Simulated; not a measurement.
# Pu2N2, PBE +U: a self-consistent calculation at fixed positions

Program: an electronic-structure code (development build), plane waves with its own PAW datasets. The cell is a known structure type with other elements put in, at an estimated volume. It was generated, and needn't be a real material.

## Input

Lengths are in Å, energies in eV and positions fractional. Keys for the starting density, mixing and convergence are left out.

```yaml
crystal:
  lattice:
    - [5.08277558, 2.54138779, 2.54138779]
    - [2.54138779, 5.08277558, 2.54138779]
    - [2.54138779, 2.54138779, 5.08277558]
  atoms:
    - { symbol: Pu, position: [0.0, 0.0, 0.0], spin: 5.0 }
    - { symbol: Pu, position: [0.5, 0.5, 0.5], spin: 5.0 }
    - { symbol: "N", position: [0.25, 0.25, 0.25] }
    - { symbol: "N", position: [0.75, 0.75, 0.75] }
kpoints:
  mp_grid: { grid: [6, 6, 6], shift: [0.5, 0.5, 0.5] }
magnetization:
  spin_polarized: true
scf:
  occupations: { method: fermi_dirac }
hamiltonian:
  pseudopotentials: { kind: paw }
  xc: pbe
  hubbard:
    projectors: all-electron-ortho-atomic
    sites: [{ species: Pu, l: f, u_eff: 3.31 }]
basis:
  ecutwfc: 420
```

## Result

- Free energy: -30914.0221 eV per cell, -7728.5055 eV per atom (its zero depends on the PAW datasets)
- Energy extrapolated to zero smearing: -30914.0143 eV per cell
- Valence electrons: 42
- k-points at the start of the run: 108 (the crystal's symmetry wasn't imposed)
- Spin: collinear
- Total spin moment of the cell: about 9.9 μB

Electrons near each atom are the smooth valence density's integral over a sphere (radii in Å: Pu 1.40, N 1.02). The spheres may overlap, only waves up to 11 Å⁻¹ are summed, and the values aren't ionic charges. The spin moments are the program's own, from other spheres that don't overlap.

| Atom | Electrons | Spin moment, μB |
|---|---|---|
| Pu 1 | 13.28 | 4.49 |
| Pu 2 | 13.28 | 4.49 |
| N 3 | 4.80 | -0.21 |
| N 4 | 4.80 | -0.21 |

Long-wave Fourier components of the smooth valence density, as the integral over the cell of the density times exp(-iG·r), in electrons:

| h k l | d, Å | Re | Im |
|---|---|---|---|
| 1 0 1 | 2.934 | 7.64 | 0.00 |
| 0 1 1 | 2.934 | 7.64 | 0.00 |
| 1 1 0 | 2.934 | 7.64 | 0.00 |
| 2 2 2 | 2.934 | 7.64 | 0.00 |
| 1 2 1 | 2.541 | 17.6 | 0.00 |
| 1 1 2 | 2.541 | 17.7 | 0.00 |
| 2 1 1 | 2.541 | 17.6 | 0.00 |
| 3 2 3 | 1.797 | 8.26 | 0.00 |
| 1 -1 0 | 1.797 | 8.35 | 0.00 |
| 2 3 3 | 1.797 | 8.26 | 0.00 |
| 0 1 -1 | 1.797 | 8.26 | 0.00 |
| 1 0 -1 | 1.797 | 8.26 | 0.00 |
| 3 3 2 | 1.797 | 8.36 | 0.00 |
| 3 1 2 | 1.532 | 0.51 | 0.00 |

This state isn't known to be the ground state. An open f shell has many self-consistent states, and a run often ends in a higher one.
